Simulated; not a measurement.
# Cr2F8Sr2, PBE: a self-consistent calculation at fixed positions

Program: an electronic-structure code (development build), plane waves with its own PAW datasets. The cell is strained, with displaced atoms. It was generated, and needn't be a real material.

## Input

Lengths are in Å, energies in eV and positions fractional. Keys for the starting density, mixing and convergence are left out.

```yaml
crystal:
  lattice:
    - [-0.012176, 5.753731, 0.010965]
    - [5.88608, -0.012176, -0.023897]
    - [2.959952, 2.860224, -5.626833]
  atoms:
    - { symbol: Cr, position: [0.985662, 0.991119, 0.998714] }
    - { symbol: Cr, position: [0.491967, 0.50611, 0.004165] }
    - { symbol: F, position: [0.438038, 0.448242, 0.748922] }
    - { symbol: F, position: [0.555333, 0.185511, 0.247631] }
    - { symbol: F, position: [0.794465, 0.793075, 0.759132] }
    - { symbol: F, position: [0.199876, 0.556954, 0.253408] }
    - { symbol: F, position: [0.934521, 0.3012, 0.74137] }
    - { symbol: F, position: [0.046813, 0.05554, 0.251708] }
    - { symbol: F, position: [0.308343, 0.961785, 0.728962] }
    - { symbol: F, position: [0.707601, 0.712299, 0.226588] }
    - { symbol: Sr, position: [0.761818, 0.238114, 0.493739] }
    - { symbol: Sr, position: [0.24885, 0.765803, 0.501572] }
kpoints:
  mp_grid: { grid: [4, 4, 3], shift: [0.0, 0.5, 0.0] }
magnetization:
  spin_polarized: false
scf:
  occupations: { method: fermi_dirac }
  lower_state_search: "off"
hamiltonian:
  pseudopotentials: { kind: paw }
  xc: pbe
basis:
  ecutwfc: 420
```

## Result

- Free energy: -20319.0513 eV per cell, -1693.2543 eV per atom (its zero depends on the PAW datasets)
- Energy extrapolated to zero smearing: -20318.8240 eV per cell
- Valence electrons: 104
- k-points at the start of the run: 24
- Spin: not polarised

Electrons near each atom are the smooth valence density's integral over a sphere (radii in Å: Cr 1.40, F 0.96, Sr 1.40). The spheres may overlap, only waves up to 11 Å⁻¹ are summed, and the values aren't ionic charges.

| Atom | Electrons |
|---|---|
| Cr 1 | 13.28 |
| Cr 2 | 13.19 |
| F 3 | 6.68 |
| F 4 | 6.70 |
| F 5 | 6.71 |
| F 6 | 6.70 |
| F 7 | 6.70 |
| F 8 | 6.70 |
| F 9 | 6.70 |
| F 10 | 6.73 |
| Sr 11 | 8.01 |
| Sr 12 | 8.01 |

Long-wave Fourier components of the smooth valence density, as its integral over the cell times exp(-iG·r), in electrons:

| h k l | d, Å | Re | Im |
|---|---|---|---|
| 0 0 1 | 5.620 | 9.12 | -0.41 |
| 0 1 1 | 5.232 | -1.54 | 1.50 |
| 0 1 0 | 5.197 | 2.15 | 1.00 |
| 1 0 0 | 5.130 | 0.36 | 1.14 |
| 1 0 1 | 5.114 | -0.61 | 1.99 |
| 1 -1 0 | 4.123 | 18.4 | 2.31 |
| 1 1 1 | 4.106 | 18.9 | 2.46 |
| 1 -1 -1 | 3.338 | 30.9 | 0.79 |
| 1 1 2 | 3.320 | 27.7 | 1.20 |
| 1 -1 1 | 3.311 | 32.6 | 1.70 |
| 1 1 0 | 3.311 | 28.7 | 1.70 |
| 0 1 2 | 3.172 | 1.23 | 1.16 |
| 0 1 -1 | 3.149 | -1.91 | 2.91 |
| 1 0 -1 | 3.145 | -0.93 | 2.85 |

This state isn't known to be the ground state.
